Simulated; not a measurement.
# Te5La, a composed functional: a self-consistent calculation at fixed positions

Program: an electronic-structure code (development build), plane waves with its own PAW datasets. The cell is a known structure type with other elements put in, at an estimated volume. It was generated, and needn't be a real material.

## Input

Lengths are in Å, energies in eV and positions fractional. Keys for the starting density, mixing and convergence are left out.

```yaml
crystal:
  lattice:
    - [6.753543, 0.0, 0.0]
    - [-3.376771, 5.84874, 0.0]
    - [0.0, 0.0, 5.209252]
  atoms:
    - { symbol: Te, position: [0.3333, 0.6667, 0.0] }
    - { symbol: Te, position: [0.6666, 0.3333, 0.0] }
    - { symbol: La, position: [0.0, 0.0, 0.0] }
    - { symbol: Te, position: [0.5, 0.0, 0.5] }
    - { symbol: Te, position: [0.5, 0.5, 0.5] }
    - { symbol: Te, position: [0.0, 0.5, 0.5] }
kpoints:
  mp_grid: { grid: [3, 3, 4], shift: [0.0, 0.0, 0.5] }
magnetization:
  spin_polarized: false
scf:
  occupations: { method: fermi_dirac }
  lower_state_search: "off"
hamiltonian:
  pseudopotentials: { kind: paw }
  xc: { exchange: { rpbe: 0.73, rpw86: 0.27 }, correlation: lyp }
basis:
  ecutwfc: 420
```

## Result

- Free energy: -41247.7246 eV per cell, -6874.6208 eV per atom (its zero depends on the PAW datasets)
- Energy extrapolated to zero smearing: -41247.6366 eV per cell
- Valence electrons: 91
- k-points at the start of the run: 8
- Spin: not polarised

Electrons near each atom are the smooth valence density's integral over a sphere (radii in Å: Te 1.40, La 1.40). The spheres may overlap, only waves up to 11 Å⁻¹ are summed, and the values aren't ionic charges.

| Atom | Electrons |
|---|---|
| Te 1 | 14.04 |
| Te 2 | 14.04 |
| La 3 | 8.04 |
| Te 4 | 14.01 |
| Te 5 | 14.01 |
| Te 6 | 14.01 |

Long-wave Fourier components of the smooth valence density, as its integral over the cell times exp(-iG·r), in electrons:

| h k l | d, Å | Re | Im |
|---|---|---|---|
| 0 1 0 | 5.849 | -19.4 | 0.00 |
| 1 0 0 | 5.849 | -19.4 | 0.00 |
| 1 -1 0 | 5.849 | -19.4 | 0.00 |
| 0 0 1 | 5.209 | -5.74 | 0.00 |
| 0 1 1 | 3.890 | 5.57 | 0.00 |
| 0 1 -1 | 3.890 | 5.57 | 0.00 |
| 1 0 1 | 3.890 | 5.57 | 0.00 |
| 1 0 -1 | 3.890 | 5.57 | 0.00 |
| 1 -1 1 | 3.890 | 5.57 | 0.00 |
| 1 -1 -1 | 3.890 | 5.57 | 0.00 |
| 1 -2 0 | 3.377 | 14.8 | 0.01 |
| 1 1 0 | 3.377 | 14.8 | 0.01 |
| 2 -1 0 | 3.377 | 14.8 | 0.01 |
| 0 2 0 | 2.924 | 22.0 | 0.00 |

This state isn't known to be the ground state.
